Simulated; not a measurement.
# Sb3I6, Hartree-Fock: a self-consistent calculation at fixed positions

Program: an electronic-structure code (development build), plane waves with its own PAW datasets. The cell is a known structure type with other elements put in, at an estimated volume. It was generated, and needn't be a real material.

## Input

Lengths are in Å, energies in eV and positions fractional. Keys for the starting density, mixing and convergence are left out.

```yaml
crystal:
  lattice:
    - [4.530698, 0.0, 0.0]
    - [-2.265349, 3.923702, 0.0]
    - [0.0, 0.0, 20.816157]
  atoms:
    - { symbol: Sb, position: [0.0, 0.0, 0.0] }
    - { symbol: Sb, position: [0.0, 0.0, 0.33333] }
    - { symbol: Sb, position: [0.66667, 0.33333, 0.66667] }
    - { symbol: I, position: [0.0, 0.0, 0.579] }
    - { symbol: I, position: [0.33333, 0.66667, 0.088] }
    - { symbol: I, position: [0.66667, 0.33333, 0.912] }
    - { symbol: I, position: [0.33333, 0.66667, 0.755] }
    - { symbol: I, position: [0.66667, 0.33333, 0.245] }
    - { symbol: I, position: [0.33333, 0.66667, 0.421] }
kpoints:
  mp_grid: { grid: [3, 3, 1], shift: [0, 0, 0] }
magnetization:
  spin_polarized: false
scf:
  occupations: { method: cold, width: 0.1424 }
hamiltonian:
  pseudopotentials: { kind: paw }
  xc: hf
basis:
  ecutwfc: 420
```

## Result

The hybrid ran on the mesh above. Its free energy and density were then corrected to a 5×5×1 mesh, by adding the change that a PBE run showed between the two meshes.

- Free energy: -63967.1707 eV per cell, -7107.4634 eV per atom (its zero depends on the PAW datasets)
- Valence electrons: 147
- k-points at the start of the run: 3
- Spin: not polarised

Electrons near each atom are the smooth valence density's integral over a sphere (radii in Å: Sb 1.40, I 1.40). The spheres may overlap, only waves up to 11 Å⁻¹ are summed, and the values aren't ionic charges.

| Atom | Electrons |
|---|---|
| Sb 1 | 12.63 |
| Sb 2 | 12.61 |
| Sb 3 | 12.61 |
| I 4 | 15.05 |
| I 5 | 15.06 |
| I 6 | 15.06 |
| I 7 | 15.03 |
| I 8 | 15.03 |
| I 9 | 15.05 |

Long-wave Fourier components of the smooth valence density, as its integral over the cell times exp(-iG·r), in electrons:

| h k l | d, Å | Re | Im |
|---|---|---|---|
| 0 0 1 | 20.816 | 0.14 | 0.00 |
| 0 0 2 | 10.408 | -0.06 | 0.00 |
| 0 0 3 | 6.939 | 31.1 | 0.00 |
| 0 0 4 | 5.204 | -0.41 | 0.00 |
| 0 0 5 | 4.163 | 0.20 | 0.01 |
| 1 0 0 | 3.924 | -2.57 | -1.54 |
| 1 -1 0 | 3.924 | -2.57 | 1.54 |
| 0 1 0 | 3.924 | -2.57 | 1.54 |
| 1 0 1 | 3.856 | -11.0 | -0.04 |
| 1 0 -1 | 3.856 | -5.32 | 9.51 |
| 1 -1 1 | 3.856 | -5.32 | -9.51 |
| 1 -1 -1 | 3.856 | -11.0 | 0.04 |
| 0 1 1 | 3.856 | -5.32 | -9.51 |
| 0 1 -1 | 3.856 | -11.0 | 0.04 |

This state isn't known to be the ground state.
